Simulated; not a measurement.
# Zn2TeN4H8, a composed functional: a self-consistent calculation at fixed positions

Program: an electronic-structure code (development build), plane waves with its own PAW datasets. The cell is a crystal's, with a point defect. It was generated, and needn't be a real material.

## Input

Lengths are in Å, energies in eV and positions fractional. Keys for the starting density, mixing and convergence are left out.

```yaml
crystal:
  lattice:
    - [4.29098, 0.100665, -0.064758]
    - [0.164644, 6.683335, 0.015293]
    - [-1.262507, -0.011044, 6.951852]
  atoms:
    - { symbol: Zn, position: [0.766008, 0.956007, 0.546472] }
    - { symbol: Zn, position: [0.236465, 0.451725, 0.457784] }
    - { symbol: Te, position: [0.800966, 0.312871, 0.631767] }
    - { symbol: "N", position: [0.826851, 0.826343, 0.823678] }
    - { symbol: "N", position: [0.168235, 0.34634, 0.183315] }
    - { symbol: H, position: [0.815313, 0.693069, 0.80098] }
    - { symbol: H, position: [0.181367, 0.189655, 0.204377] }
    - { symbol: H, position: [0.064643, 0.876088, 0.876184] }
    - { symbol: H, position: [0.953118, 0.360386, 0.112756] }
    - { symbol: "N", position: [0.606939, 0.901863, 0.934171] }
    - { symbol: "N", position: [0.392943, 0.407667, 0.065131] }
    - { symbol: H, position: [0.604097, 0.049561, 0.916709] }
    - { symbol: H, position: [0.396505, 0.525517, 0.080422] }
    - { symbol: H, position: [0.740468, 0.881137, 0.054499] }
    - { symbol: H, position: [0.263309, 0.376146, 0.950302] }
kpoints:
  mp_grid: { grid: [4, 3, 3], shift: [0.5, 0.0, 0.0] }
magnetization:
  spin_polarized: false
scf:
  occupations: { method: methfessel_paxton, width: 0.0402 }
  lower_state_search: "off"
hamiltonian:
  pseudopotentials: { kind: paw }
  xc: { exchange: { slater: 0.37, rpbe: 0.63 }, correlation: pbe }
basis:
  ecutwfc: 420
```

## Result

- Free energy: -15109.8606 eV per cell, -1007.3240 eV per atom (its zero depends on the PAW datasets)
- Energy extrapolated to zero smearing: -15109.8606 eV per cell
- Valence electrons: 68
- k-points at the start of the run: 18
- Spin: not polarised

Electrons near each atom are the smooth valence density's integral over a sphere (radii in Å: Zn 1.40, Te 1.40, N 1.02, H 0.66). The spheres may overlap, only waves up to 11 Å⁻¹ are summed, and the values aren't ionic charges.

| Atom | Electrons |
|---|---|
| Zn 1 | 11.17 |
| Zn 2 | 11.24 |
| Te 3 | 14.25 |
| N 4 | 5.63 |
| N 5 | 5.51 |
| H 6 | 1.20 |
| H 7 | 0.89 |
| H 8 | 0.84 |
| H 9 | 1.07 |
| N 10 | 5.63 |
| N 11 | 5.77 |
| H 12 | 1.01 |
| H 13 | 1.51 |
| H 14 | 1.15 |
| H 15 | 1.18 |

Long-wave Fourier components of the smooth valence density, as its integral over the cell times exp(-iG·r), in electrons:

| h k l | d, Å | Re | Im |
|---|---|---|---|
| 0 0 1 | 6.932 | -13.6 | 10.7 |
| 0 1 0 | 6.678 | -5.87 | -13.0 |
| 0 1 1 | 4.823 | 0.01 | 17.4 |
| 0 1 -1 | 4.795 | 6.07 | -0.79 |
| 1 0 0 | 4.207 | 3.61 | 11.4 |
| 1 0 -1 | 3.951 | 13.9 | -9.80 |
| 1 1 0 | 3.639 | -6.75 | 18.8 |
| 1 -1 0 | 3.484 | 4.11 | 24.6 |
| 0 0 2 | 3.466 | 15.6 | -10.6 |
| 1 1 -1 | 3.465 | -8.55 | -11.6 |
| 1 -1 -1 | 3.340 | 3.92 | -2.49 |
| 0 2 0 | 3.339 | 6.86 | 31.5 |
| 1 0 1 | 3.322 | -27.8 | -4.04 |
| 0 1 2 | 3.083 | -14.2 | 3.50 |

This state isn't known to be the ground state.
